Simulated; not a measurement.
# Ho4Cl12, r2SCAN: a self-consistent calculation at fixed positions

Program: an electronic-structure code (development build), plane waves with its own PAW datasets. The cell is a known structure type with other elements put in, then strained and with its atoms displaced. It was generated, and needn't be a real material.

## Input

Lengths are in Å, energies in eV and positions fractional. Keys for the starting density, mixing and convergence are left out.

```yaml
crystal:
  lattice:
    - [7.842269, -0.065995, 0.055921]
    - [-0.070849, 8.49147, -0.171115]
    - [0.038238, -0.108991, 5.566949]
  atoms:
    - { symbol: Ho, position: [0.346519, 0.225154, 0.064049] }
    - { symbol: Ho, position: [0.150866, 0.745512, 0.576648] }
    - { symbol: Ho, position: [0.866167, 0.250224, 0.449854] }
    - { symbol: Ho, position: [0.638049, 0.754397, 0.940242] }
    - { symbol: Cl, position: [0.530828, 0.253745, 0.571963] }
    - { symbol: Cl, position: [0.96284, 0.752295, 0.084876] }
    - { symbol: Cl, position: [0.031497, 0.251817, 0.90872] }
    - { symbol: Cl, position: [0.469649, 0.740504, 0.420029] }
    - { symbol: Cl, position: [0.184349, 0.056333, 0.373805] }
    - { symbol: Cl, position: [0.328848, 0.958458, 0.877451] }
    - { symbol: Cl, position: [0.672421, 0.442737, 0.122104] }
    - { symbol: Cl, position: [0.847037, 0.56855, 0.623216] }
    - { symbol: Cl, position: [0.828872, 0.93355, 0.621521] }
    - { symbol: Cl, position: [0.650445, 0.050178, 0.124284] }
    - { symbol: Cl, position: [0.331995, 0.550281, 0.849943] }
    - { symbol: Cl, position: [0.163014, 0.436947, 0.388981] }
kpoints:
  mp_grid: { grid: [3, 2, 3], shift: [0.0, 0.5, 0.5] }
magnetization:
  spin_polarized: false
scf:
  occupations: { method: gaussian, width: 0.1281 }
  lower_state_search: standard
hamiltonian:
  pseudopotentials: { kind: paw }
  xc: r2scan
basis:
  ecutwfc: 500
```

## Result

- Free energy: -58349.2731 eV per cell, -3646.8296 eV per atom (its zero depends on the PAW datasets)
- Energy extrapolated to zero smearing: -58348.9173 eV per cell
- Valence electrons: 168
- k-points at the start of the run: 9
- Spin: not polarised

Electrons near each atom are the smooth valence density's integral over a sphere (radii in Å: Ho 1.40, Cl 1.28). The spheres may overlap, only waves up to 11 Å⁻¹ are summed, and the values aren't ionic charges.

| Atom | Electrons |
|---|---|
| Ho 1 | 18.74 |
| Ho 2 | 18.66 |
| Ho 3 | 18.61 |
| Ho 4 | 18.64 |
| Cl 5 | 6.21 |
| Cl 6 | 6.22 |
| Cl 7 | 6.25 |
| Cl 8 | 6.25 |
| Cl 9 | 6.28 |
| Cl 10 | 6.34 |
| Cl 11 | 6.21 |
| Cl 12 | 6.26 |
| Cl 13 | 6.24 |
| Cl 14 | 6.27 |
| Cl 15 | 6.24 |
| Cl 16 | 6.26 |

Long-wave Fourier components of the smooth valence density, as the integral over the cell of the density times exp(-iG·r), in electrons:

| h k l | d, Å | Re | Im |
|---|---|---|---|
| 0 1 0 | 8.486 | 2.75 | 0.19 |
| 1 0 0 | 7.841 | 0.24 | -2.95 |
| 1 -1 0 | 5.806 | -1.18 | 0.07 |
| 1 1 0 | 5.713 | -5.74 | -3.99 |
| 0 0 1 | 5.563 | -1.13 | 3.02 |
| 0 1 -1 | 4.739 | 30.2 | 2.90 |
| 0 1 1 | 4.570 | -20.7 | -1.21 |
| 1 0 1 | 4.566 | -33.6 | 2.24 |
| 1 0 -1 | 4.509 | -35.3 | -1.57 |
| 0 2 0 | 4.243 | -53.2 | -4.96 |
| 1 -1 1 | 4.093 | 37.1 | -5.38 |
| 1 1 -1 | 4.019 | -39.7 | -5.79 |
| 1 1 1 | 3.953 | -44.2 | 1.05 |
| 1 -1 -1 | 3.945 | 41.0 | -1.61 |

This state isn't known to be the ground state. Spin polarisation was switched off, and a magnetic state may lie much lower.
